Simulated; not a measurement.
# Al4Si4Na4, PBE: a self-consistent calculation at fixed positions

Program: an electronic-structure code (development build), plane waves with its own PAW datasets. The cell is strained, with displaced atoms. It was generated, and needn't be a real material.

## Input

Lengths are in Å, energies in eV and positions fractional. Keys for the starting density, mixing and convergence are left out.

```yaml
crystal:
  lattice:
    - [8.082068, 0.125282, -0.049693]
    - [0.062641, 4.379516, 0.137529]
    - [3.996695, 0.308065, 7.326835]
  atoms:
    - { symbol: Al, position: [0.384701, 0.263378, 0.001611] }
    - { symbol: Al, position: [0.8926, 0.274446, 0.995566] }
    - { symbol: Al, position: [0.126887, 0.767837, 0.008184] }
    - { symbol: Al, position: [0.628495, 0.747162, 0.996056] }
    - { symbol: Si, position: [0.042846, 0.273839, 0.200188] }
    - { symbol: Si, position: [0.518312, 0.244029, 0.22542] }
    - { symbol: Si, position: [0.498042, 0.715427, 0.776903] }
    - { symbol: Si, position: [0.98819, 0.764463, 0.785531] }
    - { symbol: Na, position: [0.308683, 0.251938, 0.613634] }
    - { symbol: Na, position: [0.818489, 0.242155, 0.606496] }
    - { symbol: Na, position: [0.184745, 0.77949, 0.368985] }
    - { symbol: Na, position: [0.701545, 0.749341, 0.382031] }
kpoints:
  mp_grid: { grid: [3, 4, 3], shift: [0.0, 0.5, 0.5] }
magnetization:
  spin_polarized: false
scf:
  occupations: { method: fermi_dirac }
  lower_state_search: "off"
hamiltonian:
  pseudopotentials: { kind: paw }
  xc: pbe
basis:
  ecutwfc: 420
```

## Result

- Free energy: -10639.3501 eV per cell, -886.6125 eV per atom (its zero depends on the PAW datasets)
- Energy extrapolated to zero smearing: -10639.3102 eV per cell
- Valence electrons: 64
- k-points at the start of the run: 18
- Spin: not polarised

Electrons near each atom are the smooth valence density's integral over a sphere (radii in Å: Al 1.40, Si 1.40, Na 1.40). The spheres may overlap, only waves up to 11 Å⁻¹ are summed, and the values aren't ionic charges.

| Atom | Electrons |
|---|---|
| Al 1 | 2.13 |
| Al 2 | 2.05 |
| Al 3 | 2.08 |
| Al 4 | 2.04 |
| Si 5 | 3.38 |
| Si 6 | 3.20 |
| Si 7 | 3.25 |
| Si 8 | 3.25 |
| Na 9 | 8.27 |
| Na 10 | 8.27 |
| Na 11 | 8.28 |
| Na 12 | 8.27 |

Long-wave Fourier components of the smooth valence density, as the integral over the cell of the density times exp(-iG·r), in electrons:

| h k l | d, Å | Re | Im |
|---|---|---|---|
| 0 0 1 | 7.340 | -12.7 | -1.05 |
| 1 0 0 | 7.119 | 1.24 | -0.27 |
| 1 0 1 | 7.037 | -0.82 | -1.39 |
| 0 1 0 | 4.371 | 0.93 | -0.16 |
| 1 0 -1 | 4.211 | 0.12 | -0.37 |
| 1 0 2 | 4.160 | -0.67 | 1.73 |
| 2 0 1 | 4.040 | 2.37 | -0.14 |
| 0 1 1 | 3.868 | 10.4 | -0.02 |
| 1 1 1 | 3.813 | -0.21 | 0.59 |
| 1 -1 0 | 3.733 | 2.01 | -1.17 |
| 1 1 0 | 3.717 | -0.03 | -0.55 |
| 0 0 2 | 3.670 | 0.10 | -0.02 |
| 0 1 -1 | 3.652 | -13.6 | 1.66 |
| 1 -1 1 | 3.621 | -2.89 | 1.44 |

This state isn't known to be the ground state.
